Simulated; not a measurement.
# YPtNiH4Hf2, PBE: a self-consistent calculation at fixed positions

Program: an electronic-structure code (development build), plane waves with its own PAW datasets. The cell is a stack of two films. It was generated, and needn't be a real material.

## Input

Lengths are in Å, energies in eV and positions fractional. Keys for the starting density, mixing and convergence are left out.

```yaml
crystal:
  lattice:
    - [3.675938, -0.0318, -0.041293]
    - [-1.712757, -3.288569, -0.001198]
    - [-0.098679, 0.056347, 8.929137]
  atoms:
    - { symbol: "Y", position: [0.874908, 0.73152, 0.33688] }
    - { symbol: Pt, position: [0.537398, 0.000397, 0.120737] }
    - { symbol: Ni, position: [0.144568, 0.344001, 0.224083] }
    - { symbol: H, position: [0.944604, 0.032854, 0.541302] }
    - { symbol: H, position: [0.344394, 0.695824, 0.77849] }
    - { symbol: H, position: [0.62004, 0.389034, 0.668783] }
    - { symbol: H, position: [0.043564, 0.922826, 0.911936] }
    - { symbol: Hf, position: [0.316, 0.690133, 0.613732] }
    - { symbol: Hf, position: [0.661272, 0.304478, 0.867367] }
kpoints:
  mp_grid: { grid: [6, 5, 2], shift: [0.5, 0.0, 0.5] }
magnetization:
  spin_polarized: false
scf:
  occupations: { method: methfessel_paxton, width: 0.016 }
  lower_state_search: "off"
hamiltonian:
  pseudopotentials: { kind: paw }
  xc: pbe
basis:
  ecutwfc: 420
```

## Result

- Free energy: -53714.7040 eV per cell, -5968.3004 eV per atom (its zero depends on the PAW datasets)
- Energy extrapolated to zero smearing: -53714.7039 eV per cell
- Valence electrons: 103
- k-points at the start of the run: 30
- Spin: not polarised

Electrons near each atom are the smooth valence density's integral over a sphere (radii in Å: Y 1.40, Pt 1.40, Ni 1.38, H 0.66, Hf 1.40). The spheres may overlap, only waves up to 11 Å⁻¹ are summed, and the values aren't ionic charges.

| Atom | Electrons |
|---|---|
| Y 1 | 9.50 |
| Pt 2 | 17.40 |
| Ni 3 | 18.62 |
| H 4 | 0.67 |
| H 5 | 0.90 |
| H 6 | 0.74 |
| H 7 | 0.65 |
| Hf 8 | 24.35 |
| Hf 9 | 24.09 |

Long-wave Fourier components of the smooth valence density, as its integral over the cell times exp(-iG·r), in electrons:

| h k l | d, Å | Re | Im |
|---|---|---|---|
| 0 0 1 | 8.927 | 7.50 | -0.46 |
| 0 0 2 | 4.463 | -16.9 | -12.5 |
| 0 1 0 | 3.303 | -9.17 | -5.79 |
| 1 0 0 | 3.274 | -15.2 | -5.62 |
| 1 -1 0 | 3.148 | -26.1 | 9.99 |
| 0 1 -1 | 3.110 | 13.9 | -19.3 |
| 1 0 -1 | 3.100 | -3.44 | 36.1 |
| 0 1 1 | 3.086 | 2.58 | -35.9 |
| 1 0 1 | 3.049 | -15.1 | 3.46 |
| 1 -1 -1 | 2.981 | -20.1 | 2.87 |
| 0 0 3 | 2.976 | -12.7 | 28.6 |
| 1 -1 1 | 2.957 | 6.13 | -28.2 |
| 1 0 -2 | 2.673 | 22.7 | -2.95 |
| 0 1 -2 | 2.671 | -12.9 | 17.9 |

This state isn't known to be the ground state.
